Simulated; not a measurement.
# NaP2In2, PBE0: a self-consistent calculation at fixed positions

Program: an electronic-structure code (development build), plane waves with its own PAW datasets. The cell is a known structure type with other elements put in, then strained and with its atoms displaced. It was generated, and needn't be a real material.

## Input

Lengths are in Å, energies in eV and positions fractional. Keys for the starting density, mixing and convergence are left out.

```yaml
crystal:
  lattice:
    - [0.035181, 4.005863, 0.037409]
    - [4.024601, 0.035181, -0.070009]
    - [2.145103, 1.958958, -6.644153]
  atoms:
    - { symbol: Na, position: [0.016253, 0.99287, 0.011551] }
    - { symbol: P, position: [0.356576, 0.352528, 0.277297] }
    - { symbol: P, position: [0.622091, 0.649817, 0.727746] }
    - { symbol: In, position: [0.727017, 0.255046, 0.498104] }
    - { symbol: In, position: [0.238411, 0.771631, 0.498248] }
kpoints:
  mp_grid: { grid: [3, 3, 2], shift: [0, 0, 0] }
magnetization:
  spin_polarized: false
scf:
  occupations: { method: cold, width: 0.0126 }
hamiltonian:
  pseudopotentials: { kind: paw }
  xc: pbe0
basis:
  ecutwfc: 420
```

## Result

The hybrid ran on the mesh above. Its free energy and density were then corrected to a 5×5×3 mesh, by adding the change that a PBE run showed between the two meshes.

- Free energy: -14199.5221 eV per cell, -2839.9044 eV per atom (its zero depends on the PAW datasets)
- Valence electrons: 45
- k-points at the start of the run: 10
- Spin: not polarised

Electrons near each atom are the smooth valence density's integral over a sphere (radii in Å: Na 1.40, P 1.39, In 1.40). The spheres may overlap, only waves up to 11 Å⁻¹ are summed, and the values aren't ionic charges.

| Atom | Electrons |
|---|---|
| Na 1 | 8.17 |
| P 2 | 4.77 |
| P 3 | 4.67 |
| In 4 | 11.91 |
| In 5 | 11.93 |

Long-wave Fourier components of the smooth valence density, as its integral over the cell times exp(-iG·r), in electrons:

| h k l | d, Å | Re | Im |
|---|---|---|---|
| 0 0 1 | 6.624 | -15.8 | -0.84 |
| 0 1 1 | 3.887 | 2.35 | -0.05 |
| 1 0 0 | 3.854 | 2.78 | -1.07 |
| 1 0 1 | 3.813 | 4.26 | -1.36 |
| 0 1 0 | 3.812 | 4.86 | 0.27 |
| 0 0 2 | 3.312 | 19.0 | -0.48 |
| 0 1 2 | 3.027 | 10.5 | -0.83 |
| 1 0 -1 | 2.995 | 10.2 | 0.11 |
| 1 0 2 | 2.939 | 8.89 | -1.57 |
| 0 1 -1 | 2.923 | 8.80 | 0.87 |
| 1 1 1 | 2.864 | -4.75 | -1.22 |
| 1 -1 0 | 2.813 | -4.57 | -3.45 |
| 1 1 2 | 2.640 | 19.2 | -0.65 |
| 1 -1 -1 | 2.625 | 19.2 | 1.93 |

This state isn't known to be the ground state.
